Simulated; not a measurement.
# Ba3ReNb2O9, r2SCAN: a self-consistent calculation at fixed positions

Program: an electronic-structure code (development build), plane waves with its own PAW datasets. The cell is a slab in vacuum. It was generated, and needn't be a real material.

## Input

Lengths are in Å, energies in eV and positions fractional. Keys for the starting density, mixing and convergence are left out.

```yaml
crystal:
  lattice:
    - [5.93269, 0.0, 0.0]
    - [-0.002, 7.284826, 0.0]
    - [0.0, 0.0, 16.597219]
  atoms:
    - { symbol: Ba, position: [0.043012, 0.340461, 0.174117] }
    - { symbol: Ba, position: [0.537435, 0.661542, 0.075187] }
    - { symbol: Ba, position: [0.530132, 0.994218, 0.282191] }
    - { symbol: Re, position: [0.534458, 0.486479, 0.272594] }
    - { symbol: Nb, position: [0.037052, 0.824751, 0.175979] }
    - { symbol: Nb, position: [0.539769, 0.186017, 0.081389] }
    - { symbol: O, position: [0.053715, 0.989639, 0.283076] }
    - { symbol: O, position: [0.788419, 0.998959, 0.129241] }
    - { symbol: O, position: [0.30344, 0.994809, 0.131768] }
    - { symbol: O, position: [0.035979, 0.67447, 0.081058] }
    - { symbol: O, position: [0.290544, 0.684462, 0.231508] }
    - { symbol: O, position: [0.805031, 0.68049, 0.227814] }
    - { symbol: O, position: [0.303097, 0.342493, 0.024256] }
    - { symbol: O, position: [0.529998, 0.317723, 0.16917] }
    - { symbol: O, position: [0.785145, 0.327636, 0.024606] }
kpoints:
  mp_grid: { grid: [3, 3, 1], shift: [0.5, 0.5, 0.0] }
magnetization:
  spin_polarized: false
scf:
  occupations: { method: cold, width: 0.0129 }
  lower_state_search: "off"
hamiltonian:
  pseudopotentials: { kind: paw }
  xc: r2scan
basis:
  ecutwfc: 500
```

## Result

- Free energy: -43023.5553 eV per cell, -2868.2370 eV per atom (its zero depends on the PAW datasets)
- Energy extrapolated to zero smearing: -43023.5553 eV per cell
- Valence electrons: 125
- k-points at the start of the run: 5
- Spin: not polarised

Electrons near each atom are the smooth valence density's integral over a sphere (radii in Å: Ba 1.40, Re 1.40, Nb 1.40, O 0.95). The spheres may overlap, only waves up to 11 Å⁻¹ are summed, and the values aren't ionic charges.

| Atom | Electrons |
|---|---|
| Ba 1 | 7.33 |
| Ba 2 | 7.32 |
| Ba 3 | 7.32 |
| Re 4 | 13.31 |
| Nb 5 | 11.74 |
| Nb 6 | 11.97 |
| O 7 | 5.56 |
| O 8 | 5.68 |
| O 9 | 5.69 |
| O 10 | 5.65 |
| O 11 | 5.66 |
| O 12 | 5.68 |
| O 13 | 5.53 |
| O 14 | 5.87 |
| O 15 | 5.54 |

Long-wave Fourier components of the smooth valence density, as its integral over the cell times exp(-iG·r), in electrons:

| h k l | d, Å | Re | Im |
|---|---|---|---|
| 0 0 1 | 16.597 | 54.1 | -90.4 |
| 0 0 2 | 8.299 | -27.9 | -51.5 |
| 0 1 0 | 7.285 | -2.69 | -0.27 |
| 0 1 1 | 6.671 | 5.11 | -9.16 |
| 0 1 -1 | 6.671 | -10.3 | -7.11 |
| 1 0 0 | 5.933 | -13.8 | 1.83 |
| 1 0 1 | 5.587 | -3.21 | 9.60 |
| 1 0 -1 | 5.587 | -4.04 | -6.99 |
| 0 0 3 | 5.532 | -11.3 | 0.05 |
| 0 1 2 | 5.475 | -3.43 | -21.1 |
| 0 1 -2 | 5.475 | -2.13 | -13.4 |
| 1 0 2 | 4.826 | -0.71 | -0.42 |
| 1 0 -2 | 4.826 | -0.73 | 4.10 |
| 1 -1 0 | 4.601 | 6.07 | -20.7 |

This state isn't known to be the ground state.
